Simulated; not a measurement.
# Nb2Rh4Se4, a composed functional: a self-consistent calculation at fixed positions

Program: an electronic-structure code (development build), plane waves with its own PAW datasets. The cell is a known structure type with other elements put in, at an estimated volume. It was generated, and needn't be a real material.

## Input

Lengths are in Å, energies in eV and positions fractional. Keys for the starting density, mixing and convergence are left out.

```yaml
crystal:
  lattice:
    - [5.90850167, 0.0, 0.0]
    - [2.95425034, -5.17814225, 0.0]
    - [2.33492212, 0.0, -5.83182942]
  atoms:
    - { symbol: Nb, position: [0.12712, 0.74576, 0.0] }
    - { symbol: Nb, position: [0.87288, 0.25424, 0.0] }
    - { symbol: Rh, position: [0.98577, 0.5841, 0.76765] }
    - { symbol: Rh, position: [0.43013, 0.5841, 0.23235] }
    - { symbol: Rh, position: [0.01423, 0.4159, 0.23235] }
    - { symbol: Rh, position: [0.56987, 0.4159, 0.76765] }
    - { symbol: Se, position: [0.8566, 0.0, 0.3304] }
    - { symbol: Se, position: [0.1434, 0.0, 0.6696] }
    - { symbol: Se, position: [0.65187, 0.0, 0.1345] }
    - { symbol: Se, position: [0.34813, 0.0, 0.8655] }
kpoints:
  mp_grid: { grid: [4, 4, 3], shift: [0.0, 0.5, 0.5] }
magnetization:
  spin_polarized: false
scf:
  occupations: { method: fermi_dirac }
  lower_state_search: "off"
hamiltonian:
  pseudopotentials: { kind: paw }
  xc: { exchange: { slater: 0.14, b88: 0.86 }, correlation: lda }
basis:
  ecutwfc: 420
```

## Result

- Free energy: -56936.6233 eV per cell, -5693.6623 eV per atom (its zero depends on the PAW datasets)
- Energy extrapolated to zero smearing: -56936.4997 eV per cell
- Valence electrons: 158
- k-points at the start of the run: 16
- Spin: not polarised

Electrons near each atom are the smooth valence density's integral over a sphere (radii in Å: Nb 1.40, Rh 1.40, Se 1.40). The spheres may overlap, only waves up to 11 Å⁻¹ are summed, and the values aren't ionic charges.

| Atom | Electrons |
|---|---|
| Nb 1 | 12.68 |
| Nb 2 | 12.68 |
| Rh 3 | 16.31 |
| Rh 4 | 16.31 |
| Rh 5 | 16.31 |
| Rh 6 | 16.31 |
| Se 7 | 15.93 |
| Se 8 | 15.93 |
| Se 9 | 15.97 |
| Se 10 | 15.97 |

Long-wave Fourier components of the smooth valence density, as its integral over the cell times exp(-iG·r), in electrons:

| h k l | d, Å | Re | Im |
|---|---|---|---|
| 0 0 1 | 5.832 | 33.3 | 0.00 |
| 0 1 0 | 5.178 | 4.67 | 0.00 |
| 1 0 0 | 4.847 | 17.6 | 0.00 |
| 1 1 0 | 4.847 | 17.6 | 0.00 |
| 1 1 1 | 4.530 | 15.9 | 0.00 |
| 1 0 1 | 4.530 | 15.9 | 0.00 |
| 0 1 1 | 3.872 | -0.92 | 0.00 |
| 0 1 -1 | 3.872 | -0.92 | 0.00 |
| 1 0 -1 | 3.241 | -22.7 | 0.00 |
| 1 1 -1 | 3.241 | -22.7 | 0.00 |
| 1 0 2 | 2.966 | 2.76 | 0.00 |
| 1 1 2 | 2.966 | 2.76 | 0.00 |
| 2 1 1 | 2.938 | -4.59 | 0.00 |
| 1 2 0 | 2.922 | -14.0 | 0.00 |

This state isn't known to be the ground state.
